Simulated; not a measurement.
# Hf2S2O2, r2SCAN0: a self-consistent calculation at fixed positions

Program: an electronic-structure code (development build), plane waves with its own PAW datasets. The cell is a known structure type with other elements put in, then strained and with its atoms displaced. It was generated, and needn't be a real material.

## Input

Lengths are in Å, energies in eV and positions fractional. Keys for the starting density, mixing and convergence are left out.

```yaml
crystal:
  lattice:
    - [3.738907, -0.017042, -0.002906]
    - [-0.017042, 3.570575, -0.013223]
    - [-0.005196, -0.023641, 6.505844]
  atoms:
    - { symbol: Hf, position: [0.275592, 0.297615, 0.176163] }
    - { symbol: Hf, position: [0.836889, 0.738313, 0.828997] }
    - { symbol: S, position: [0.249392, 0.222097, 0.585196] }
    - { symbol: S, position: [0.746947, 0.710651, 0.372541] }
    - { symbol: O, position: [0.729715, 0.284533, 0.974624] }
    - { symbol: O, position: [0.245076, 0.76811, 0.998495] }
kpoints:
  mp_grid: { grid: [3, 3, 2], shift: [0, 0, 0] }
magnetization:
  spin_polarized: false
scf:
  occupations: { method: fermi_dirac }
hamiltonian:
  pseudopotentials: { kind: paw }
  xc: r2scan0
basis:
  ecutwfc: 500
```

## Result

The hybrid ran on the mesh above. Its free energy and density were then corrected to a 5×5×3 mesh, by adding the change that an r2SCAN run showed between the two meshes.

- Free energy: -34414.2726 eV per cell, -5735.7121 eV per atom (its zero depends on the PAW datasets)
- Valence electrons: 76
- k-points at the start of the run: 10
- Spin: not polarised

Electrons near each atom are the smooth valence density's integral over a sphere (radii in Å: Hf 1.40, S 1.32, O 0.95). The spheres may overlap, only waves up to 11 Å⁻¹ are summed, and the values aren't ionic charges.

| Atom | Electrons |
|---|---|
| Hf 1 | 23.93 |
| Hf 2 | 24.30 |
| S 3 | 5.41 |
| S 4 | 5.42 |
| O 5 | 5.93 |
| O 6 | 5.98 |

Long-wave Fourier components of the smooth valence density, as its integral over the cell times exp(-iG·r), in electrons:

| h k l | d, Å | Re | Im |
|---|---|---|---|
| 0 0 1 | 6.506 | 24.8 | -0.46 |
| 1 0 0 | 3.739 | 6.49 | -2.62 |
| 0 1 0 | 3.570 | -7.82 | 0.79 |
| 0 0 2 | 3.253 | -10.3 | 2.55 |
| 1 0 -1 | 3.244 | 29.3 | -11.0 |
| 1 0 1 | 3.239 | -23.7 | 10.7 |
| 0 1 -1 | 3.140 | 23.2 | -2.69 |
| 0 1 1 | 3.120 | -29.9 | 5.68 |
| 1 -1 0 | 2.594 | 24.1 | -9.71 |
| 1 1 0 | 2.570 | -23.2 | 12.4 |
| 1 0 -2 | 2.456 | 23.7 | -7.46 |
| 1 0 2 | 2.452 | -30.0 | 8.94 |
| 0 1 -2 | 2.413 | 28.4 | -1.79 |
| 1 -1 1 | 2.413 | 11.8 | -8.01 |

This state isn't known to be the ground state.
